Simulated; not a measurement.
# Er4In4Rh4, PBE: a self-consistent calculation at fixed positions

Program: an electronic-structure code (development build), plane waves with its own PAW datasets. The cell is a known structure type with other elements put in, then strained and with its atoms displaced. It was generated, and needn't be a real material.

## Input

Lengths are in Å, energies in eV and positions fractional. Keys for the starting density, mixing and convergence are left out.

```yaml
crystal:
  lattice:
    - [6.769088, -0.015389, 0.11741]
    - [-0.00921, 4.208391, -0.017959]
    - [0.144267, -0.036872, 8.638311]
  atoms:
    - { symbol: Er, position: [0.029604, 0.25655, 0.822544] }
    - { symbol: Er, position: [0.469757, 0.749572, 0.324815] }
    - { symbol: Er, position: [0.533816, 0.285608, 0.674525] }
    - { symbol: Er, position: [0.965992, 0.753378, 0.175671] }
    - { symbol: In, position: [0.146451, 0.263684, 0.452419] }
    - { symbol: In, position: [0.367903, 0.750795, 0.947578] }
    - { symbol: In, position: [0.651262, 0.257608, 0.058126] }
    - { symbol: In, position: [0.854885, 0.748511, 0.565602] }
    - { symbol: Rh, position: [0.734805, 0.237246, 0.359838] }
    - { symbol: Rh, position: [0.759577, 0.758382, 0.858196] }
    - { symbol: Rh, position: [0.254698, 0.233313, 0.13829] }
    - { symbol: Rh, position: [0.264148, 0.732911, 0.643236] }
kpoints:
  mp_grid: { grid: [3, 4, 2], shift: [0.5, 0.5, 0.5] }
magnetization:
  spin_polarized: false
scf:
  occupations: { method: fermi_dirac }
  lower_state_search: "off"
hamiltonian:
  pseudopotentials: { kind: paw }
  xc: pbe
basis:
  ecutwfc: 420
```

## Result

- Free energy: -96354.4451 eV per cell, -8029.5371 eV per atom (its zero depends on the PAW datasets)
- Energy extrapolated to zero smearing: -96353.3163 eV per cell
- Valence electrons: 208
- k-points at the start of the run: 12
- Spin: not polarised

Electrons near each atom are the smooth valence density's integral over a sphere (radii in Å: Er 1.40, In 1.40, Rh 1.40). The spheres may overlap, only waves up to 11 Å⁻¹ are summed, and the values aren't ionic charges.

| Atom | Electrons |
|---|---|
| Er 1 | 20.09 |
| Er 2 | 20.10 |
| Er 3 | 20.13 |
| Er 4 | 20.06 |
| In 5 | 11.62 |
| In 6 | 11.66 |
| In 7 | 11.68 |
| In 8 | 11.66 |
| Rh 9 | 16.32 |
| Rh 10 | 16.40 |
| Rh 11 | 16.32 |
| Rh 12 | 16.35 |

Long-wave Fourier components of the smooth valence density, as its integral over the cell times exp(-iG·r), in electrons:

| h k l | d, Å | Re | Im |
|---|---|---|---|
| 0 0 1 | 8.634 | -0.04 | 1.36 |
| 1 0 0 | 6.766 | -2.82 | 1.76 |
| 1 0 1 | 5.416 | 10.3 | 2.62 |
| 1 0 -1 | 5.240 | 10.6 | -1.34 |
| 0 0 2 | 4.317 | -22.9 | -2.53 |
| 0 1 0 | 4.208 | -3.85 | 0.50 |
| 0 1 -1 | 3.796 | -3.74 | 6.69 |
| 0 1 1 | 3.770 | 10.8 | -5.65 |
| 1 0 2 | 3.697 | -21.0 | -1.66 |
| 1 0 -2 | 3.585 | 19.4 | -1.04 |
| 1 -1 0 | 3.580 | 3.39 | 1.38 |
| 1 1 0 | 3.567 | 2.53 | 1.15 |
| 2 0 0 | 3.383 | 2.96 | 2.58 |
| 1 -1 1 | 3.337 | 6.68 | 0.53 |

This state isn't known to be the ground state.
